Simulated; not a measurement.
# TbBPd3, PBE: a self-consistent calculation at fixed positions

Program: an electronic-structure code (development build), plane waves with its own PAW datasets. The cell matches entry 1511299 of the Crystallography Open Database, at 0.978 times its volume per atom.

## Input

Lengths are in Å, energies in eV and positions fractional. Keys for the starting density, mixing and convergence are left out.

```yaml
crystal:
  lattice:
    - [4.10765494, 0.0, 0.0]
    - [0.0, 4.10765494, 0.0]
    - [0.0, 0.0, 4.10765494]
  atoms:
    - { symbol: Tb, position: [0.0, 0.0, 0.0], spin: -6.0 }
    - { symbol: B, position: [0.5, 0.5, 0.5] }
    - { symbol: Pd, position: [0.0, 0.5, 0.5], spin: 1.0 }
    - { symbol: Pd, position: [0.5, 0.0, 0.5], spin: 1.0 }
    - { symbol: Pd, position: [0.5, 0.5, 0.0], spin: 1.0 }
kpoints:
  mp_grid: { grid: [5, 5, 5], shift: [0.5, 0.5, 0.5] }
magnetization:
  spin_polarized: true
scf:
  occupations: { method: fermi_dirac }
hamiltonian:
  pseudopotentials: { kind: paw }
  xc: pbe
basis:
  ecutwfc: 420
```

## Result

- Free energy: -31020.2774 eV per cell, -6204.0555 eV per atom (its zero depends on the PAW datasets)
- Energy extrapolated to zero smearing: -31020.1374 eV per cell
- Valence electrons: 76
- k-points at the start of the run: 10
- Spin: collinear
- Total spin moment of the cell: about -6.0 μB

Electrons near each atom are the smooth valence density's integral over a sphere (radii in Å: Tb 1.40, B 1.15, Pd 1.40). The spheres may overlap, only waves up to 11 Å⁻¹ are summed, and the values aren't ionic charges. The spin moments are the program's own, from other spheres that don't overlap.

| Atom | Electrons | Spin moment, μB |
|---|---|---|
| Tb 1 | 16.94 | -5.80 |
| B 2 | 3.55 | -0.01 |
| Pd 3 | 17.76 | -0.02 |
| Pd 4 | 17.76 | -0.02 |
| Pd 5 | 17.76 | -0.02 |

Long-wave Fourier components of the smooth valence density, as its integral over the cell times exp(-iG·r), in electrons:

| h k l | d, Å | Re | Im |
|---|---|---|---|
| 0 0 1 | 4.108 | -1.98 | 0.00 |
| 0 1 0 | 4.108 | -1.98 | 0.00 |
| 1 0 0 | 4.108 | -1.98 | 0.00 |
| 0 1 1 | 2.905 | 1.19 | 0.00 |
| 0 1 -1 | 2.905 | 1.19 | 0.00 |
| 1 0 1 | 2.905 | 1.19 | 0.00 |
| 1 0 -1 | 2.905 | 1.19 | 0.00 |
| 1 1 0 | 2.905 | 1.19 | 0.00 |
| 1 -1 0 | 2.905 | 1.19 | 0.00 |
| 1 1 1 | 2.372 | 36.2 | 0.00 |
| 1 1 -1 | 2.372 | 36.2 | 0.00 |
| 1 -1 1 | 2.372 | 36.2 | 0.00 |
| 1 -1 -1 | 2.372 | 36.2 | 0.00 |
| 0 0 2 | 2.054 | 31.4 | 0.00 |

This state isn't known to be the ground state. An open f shell has many self-consistent states, and a run often ends in a higher one.
